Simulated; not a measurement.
# Sr2Ag2C2, PBE: a self-consistent calculation at fixed positions

Program: an electronic-structure code (development build), plane waves with its own PAW datasets. The cell is a known structure type with other elements put in, at an estimated volume. It was generated, and needn't be a real material.

## Input

Lengths are in Å, energies in eV and positions fractional. Keys for the starting density, mixing and convergence are left out.

```yaml
crystal:
  lattice:
    - [4.245255, 0.0, 0.0]
    - [-2.122628, 3.6765, 0.0]
    - [0.0, 0.0, 7.771564]
  atoms:
    - { symbol: Sr, position: [0.0, 0.0, 0.0] }
    - { symbol: Sr, position: [0.0, 0.0, 0.5] }
    - { symbol: Ag, position: [0.3333, 0.6667, 0.75] }
    - { symbol: Ag, position: [0.6666, 0.3333, 0.25] }
    - { symbol: C, position: [0.3333, 0.6667, 0.25] }
    - { symbol: C, position: [0.6666, 0.3333, 0.75] }
kpoints:
  mp_grid: { grid: [5, 5, 3], shift: [0.0, 0.0, 0.0] }
magnetization:
  spin_polarized: false
scf:
  occupations: { method: fermi_dirac }
  lower_state_search: "off"
hamiltonian:
  pseudopotentials: { kind: paw }
  xc: pbe
basis:
  ecutwfc: 420
```

## Result

- Free energy: -22766.7558 eV per cell, -3794.4593 eV per atom (its zero depends on the PAW datasets)
- Energy extrapolated to zero smearing: -22766.6629 eV per cell
- Valence electrons: 66
- k-points at the start of the run: 18
- Spin: not polarised

Electrons near each atom are the smooth valence density's integral over a sphere (radii in Å: Sr 1.40, Ag 1.40, C 1.06). The spheres may overlap, only waves up to 11 Å⁻¹ are summed, and the values aren't ionic charges.

| Atom | Electrons |
|---|---|
| Sr 1 | 8.06 |
| Sr 2 | 8.06 |
| Ag 3 | 18.11 |
| Ag 4 | 18.11 |
| C 5 | 3.28 |
| C 6 | 3.28 |

Long-wave Fourier components of the smooth valence density, as its integral over the cell times exp(-iG·r), in electrons:

| h k l | d, Å | Re | Im |
|---|---|---|---|
| 0 0 2 | 3.886 | -23.3 | 0.00 |
| 0 1 0 | 3.676 | -5.75 | 0.00 |
| 1 -1 0 | 3.676 | -5.76 | -0.01 |
| 1 0 0 | 3.676 | -5.76 | -0.01 |
| 0 1 1 | 3.323 | -18.9 | 0.00 |
| 0 1 -1 | 3.323 | 18.9 | 0.00 |
| 1 -1 1 | 3.323 | -18.9 | -0.01 |
| 1 -1 -1 | 3.323 | 18.9 | 0.01 |
| 1 0 1 | 3.323 | 18.9 | 0.01 |
| 1 0 -1 | 3.323 | -18.9 | -0.01 |
| 0 1 2 | 2.671 | 21.4 | 0.00 |
| 0 1 -2 | 2.671 | 21.4 | 0.00 |
| 1 0 2 | 2.671 | 21.4 | 0.00 |
| 1 0 -2 | 2.671 | 21.4 | 0.00 |

This state isn't known to be the ground state.
